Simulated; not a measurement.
# S4Hg2Y, PBE: a self-consistent calculation at fixed positions

Program: an electronic-structure code (development build), plane waves with its own PAW datasets. The cell is a crystal's, with a point defect. It was generated, and needn't be a real material.

## Input

Lengths are in Å, energies in eV and positions fractional. Keys for the starting density, mixing and convergence are left out.

```yaml
crystal:
  lattice:
    - [6.042457, 3.457064, -0.070657]
    - [-1.970218, 3.380968, 0.002638]
    - [1.976259, 3.389431, 6.513224]
  atoms:
    - { symbol: S, position: [0.276114, 0.607497, 0.779887] }
    - { symbol: S, position: [0.776462, 0.108279, 0.76797] }
    - { symbol: S, position: [0.202918, 0.861067, 0.264346] }
    - { symbol: S, position: [0.712045, 0.377576, 0.261173] }
    - { symbol: Hg, position: [0.462354, 0.799942, 0.406124] }
    - { symbol: Hg, position: [0.96448, 0.290977, 0.412482] }
    - { symbol: "Y", position: [0.500182, 0.501714, 0.004222] }
kpoints:
  mp_grid: { grid: [3, 5, 3], shift: [0.0, 0.0, 0.5] }
magnetization:
  spin_polarized: false
scf:
  occupations: { method: fermi_dirac }
  lower_state_search: "off"
hamiltonian:
  pseudopotentials: { kind: paw }
  xc: pbe
basis:
  ecutwfc: 420
```

## Result

- Free energy: -35087.0356 eV per cell, -5012.4337 eV per atom (its zero depends on the PAW datasets)
- Energy extrapolated to zero smearing: -35086.9709 eV per cell
- Valence electrons: 75
- k-points at the start of the run: 23
- Spin: not polarised

Electrons near each atom are the smooth valence density's integral over a sphere (radii in Å: S 1.32, Hg 1.40, Y 1.40). The spheres may overlap, only waves up to 11 Å⁻¹ are summed, and the values aren't ionic charges.

| Atom | Electrons |
|---|---|
| S 1 | 5.13 |
| S 2 | 5.38 |
| S 3 | 5.49 |
| S 4 | 5.36 |
| Hg 5 | 18.73 |
| Hg 6 | 18.76 |
| Y 7 | 8.79 |

Long-wave Fourier components of the smooth valence density, as its integral over the cell times exp(-iG·r), in electrons:

| h k l | d, Å | Re | Im |
|---|---|---|---|
| 0 0 1 | 6.546 | -20.3 | -19.3 |
| 1 0 0 | 6.198 | -8.42 | -0.09 |
| 1 0 1 | 6.095 | -9.32 | 0.40 |
| 0 1 1 | 3.750 | -6.57 | 0.58 |
| 0 1 0 | 3.748 | -5.89 | 0.08 |
| 1 0 -1 | 3.732 | -6.48 | -0.54 |
| 1 0 2 | 3.664 | -4.55 | -0.22 |
| 2 0 1 | 3.480 | -14.1 | -23.7 |
| 1 -1 0 | 3.423 | -14.1 | 24.0 |
| 1 1 1 | 3.399 | -14.4 | 23.4 |
| 0 0 2 | 3.273 | 5.12 | 26.7 |
| 2 0 0 | 3.099 | 18.4 | 10.3 |
| 2 0 2 | 3.047 | 13.8 | 23.8 |
| 1 -1 -1 | 3.047 | 13.0 | -24.2 |

This state isn't known to be the ground state.
